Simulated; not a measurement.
# KAg2PS3, a composed functional: a self-consistent calculation at fixed positions

Program: an electronic-structure code (development build), plane waves with its own PAW datasets. The cell is a crystal's, with a point defect. It was generated, and needn't be a real material.

## Input

Lengths are in Å, energies in eV and positions fractional. Keys for the starting density, mixing and convergence are left out.

```yaml
crystal:
  lattice:
    - [-3.331956, 3.325154, 4.063969]
    - [3.393368, -3.346091, 4.130973]
    - [3.32977, 3.343905, -4.081004]
  atoms:
    - { symbol: K, position: [0.503576, 0.50476, 0.003277] }
    - { symbol: Ag, position: [0.750141, 0.253802, 0.499786] }
    - { symbol: Ag, position: [0.25542, 0.751623, 0.496304] }
    - { symbol: P, position: [0.00901, 0.00628, 0.008543] }
    - { symbol: S, position: [0.321828, 0.324786, 0.366464] }
    - { symbol: S, position: [0.681377, 0.039841, 0.002928] }
    - { symbol: S, position: [0.966909, 0.961309, 0.643916] }
kpoints:
  mp_grid: { grid: [4, 4, 4], shift: [0.0, 0.0, 0.0] }
magnetization:
  spin_polarized: false
scf:
  occupations: { method: fermi_dirac }
  lower_state_search: "off"
hamiltonian:
  pseudopotentials: { kind: paw }
  xc:
    exchange: { pbe: { weight: 1.0, kappa: 1.251, mu: 0.2674 } }
    correlation: { pbe: { weight: 1.0, beta: 0.0717 } }
basis:
  ecutwfc: 420
```

## Result

- Free energy: -20331.5091 eV per cell, -2904.5013 eV per atom (its zero depends on the PAW datasets)
- Energy extrapolated to zero smearing: -20331.5089 eV per cell
- Valence electrons: 70
- k-points at the start of the run: 36
- Spin: not polarised

Electrons near each atom are the smooth valence density's integral over a sphere (radii in Å: K 1.40, Ag 1.40, P 1.39, S 1.32). The spheres may overlap, only waves up to 11 Å⁻¹ are summed, and the values aren't ionic charges.

| Atom | Electrons |
|---|---|
| K 1 | 7.82 |
| Ag 2 | 17.92 |
| Ag 3 | 17.92 |
| P 4 | 5.19 |
| S 5 | 5.50 |
| S 6 | 5.48 |
| S 7 | 5.47 |

Long-wave Fourier components of the smooth valence density, as its integral over the cell times exp(-iG·r), in electrons:

| h k l | d, Å | Re | Im |
|---|---|---|---|
| 0 1 0 | 5.236 | 3.11 | -4.07 |
| 0 1 -1 | 5.185 | 3.34 | -3.94 |
| 1 0 -1 | 5.160 | -2.30 | 1.29 |
| 1 0 0 | 5.160 | -3.55 | 0.99 |
| 1 -1 0 | 4.736 | -15.8 | 3.28 |
| 0 0 1 | 4.733 | -23.0 | -0.60 |
| 1 1 -1 | 4.097 | -23.3 | -2.63 |
| 1 -1 -1 | 3.361 | 28.7 | 2.04 |
| 1 -1 1 | 3.334 | 28.9 | 2.57 |
| 0 2 -1 | 3.120 | 34.3 | -7.99 |
| 1 1 0 | 3.108 | 33.2 | 5.02 |
| 1 1 -2 | 3.087 | 32.7 | 4.86 |
| 2 0 -1 | 3.077 | 29.9 | -9.05 |
| 1 -2 0 | 2.833 | -3.40 | 2.62 |

This state isn't known to be the ground state.
